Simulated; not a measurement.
# TlH, a composed functional: a self-consistent calculation at fixed positions

Program: an electronic-structure code (development build), plane waves with its own PAW datasets. The cell is a known structure type with other elements put in, then strained and with its atoms displaced. It was generated, and needn't be a real material.

## Input

Lengths are in Å, energies in eV and positions fractional. Keys for the starting density, mixing and convergence are left out.

```yaml
crystal:
  lattice:
    - [-0.025061, 2.506245, 2.549787]
    - [2.531018, 0.001677, 2.523049]
    - [2.518519, 2.467008, 0.014175]
  atoms:
    - { symbol: Tl, position: [0.006769, 0.995429, 0.035788] }
    - { symbol: H, position: [0.581366, 0.487692, 0.427252] }
kpoints:
  mp_grid: { grid: [6, 6, 6], shift: [0.0, 0.0, 0.5] }
magnetization:
  spin_polarized: false
scf:
  occupations: { method: fermi_dirac }
  lower_state_search: "off"
hamiltonian:
  pseudopotentials: { kind: paw }
  xc: { exchange: pbe, correlation: lda }
basis:
  ecutwfc: 420
```

## Result

- Free energy: -11555.3689 eV per cell, -5777.6845 eV per atom (its zero depends on the PAW datasets)
- Energy extrapolated to zero smearing: -11555.3636 eV per cell
- Valence electrons: 14
- k-points at the start of the run: 108
- Spin: not polarised

Electrons near each atom are the smooth valence density's integral over a sphere (radii in Å: Tl 1.40, H 0.66). The spheres may overlap, only waves up to 11 Å⁻¹ are summed, and the values aren't ionic charges.

| Atom | Electrons |
|---|---|
| Tl 1 | 11.29 |
| H 2 | 0.62 |

Long-wave Fourier components of the smooth valence density, as its integral over the cell times exp(-iG·r), in electrons:

| h k l | d, Å | Re | Im |
|---|---|---|---|
| 1 0 0 | 2.942 | 6.14 | 0.06 |
| 1 1 1 | 2.903 | 5.77 | -1.59 |
| 0 1 0 | 2.900 | 5.95 | 0.14 |
| 0 0 1 | 2.881 | 5.82 | -1.78 |
| 0 1 1 | 2.537 | 6.14 | -0.74 |
| 1 1 0 | 2.529 | 6.25 | -0.37 |
| 1 0 1 | 2.485 | 5.96 | -1.49 |
| 1 0 -1 | 1.795 | 3.18 | 0.24 |
| 1 -1 0 | 1.789 | 3.29 | -0.42 |
| 2 1 1 | 1.787 | 3.20 | -1.00 |
| 1 2 1 | 1.787 | 3.29 | -0.58 |
| 1 1 2 | 1.762 | 2.91 | -1.13 |
| 0 1 -1 | 1.758 | 3.12 | 0.59 |
| 1 -1 -1 | 1.537 | 1.88 | 0.55 |

This state isn't known to be the ground state.
